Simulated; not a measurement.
# PrS, r2SCAN: a self-consistent calculation at fixed positions

Program: an electronic-structure code (development build), plane waves with its own PAW datasets. The cell is a known structure type with other elements put in, at an estimated volume. It was generated, and needn't be a real material.

## Input

Lengths are in Å, energies in eV and positions fractional. Keys for the starting density, mixing and convergence are left out.

```yaml
crystal:
  lattice:
    - [0.0, 2.965043, 2.965043]
    - [2.965043, 0.0, 2.965043]
    - [2.965043, 2.965043, 0.0]
  atoms:
    - { symbol: Pr, position: [0.0, 0.0, 0.0] }
    - { symbol: S, position: [0.5, 0.5, 0.5] }
kpoints:
  mp_grid: { grid: [5, 5, 5], shift: [0.0, 0.0, 0.0] }
magnetization:
  spin_polarized: false
scf:
  occupations: { method: fermi_dirac, width: 0.0136 }
  lower_state_search: standard
hamiltonian:
  pseudopotentials: { kind: paw }
  xc: r2scan
basis:
  ecutwfc: 500
```

## Result

- Free energy: -7857.6328 eV per cell, -3928.8164 eV per atom (its zero depends on the PAW datasets)
- Energy extrapolated to zero smearing: -7857.6257 eV per cell
- Valence electrons: 19
- k-points at the start of the run: 63 (the crystal's symmetry wasn't imposed)
- Spin: not polarised

Electrons near each atom are the smooth valence density's integral over a sphere (radii in Å: Pr 1.40, S 1.32). The spheres may overlap, only waves up to 11 Å⁻¹ are summed, and the values aren't ionic charges.

| Atom | Electrons |
|---|---|
| Pr 1 | 10.37 |
| S 2 | 5.40 |

Long-wave Fourier components of the smooth valence density, as its integral over the cell times exp(-iG·r), in electrons:

| h k l | d, Å | Re | Im |
|---|---|---|---|
| 0 0 1 | 3.424 | 3.36 | 0.00 |
| 0 1 0 | 3.424 | 3.36 | 0.00 |
| 1 0 0 | 3.424 | 3.36 | 0.00 |
| 1 1 1 | 3.424 | 3.36 | 0.00 |
| 0 1 1 | 2.965 | 8.10 | 0.00 |
| 1 0 1 | 2.965 | 8.10 | 0.00 |
| 1 1 0 | 2.965 | 8.10 | 0.00 |
| 0 1 -1 | 2.097 | 3.78 | 0.00 |
| 1 0 -1 | 2.097 | 3.80 | 0.00 |
| 1 1 2 | 2.097 | 3.80 | 0.00 |
| 1 2 1 | 2.097 | 3.78 | 0.00 |
| 1 -1 0 | 2.097 | 3.78 | 0.00 |
| 2 1 1 | 2.097 | 3.80 | 0.00 |
| 0 1 2 | 1.788 | 1.34 | 0.00 |

This state isn't known to be the ground state.
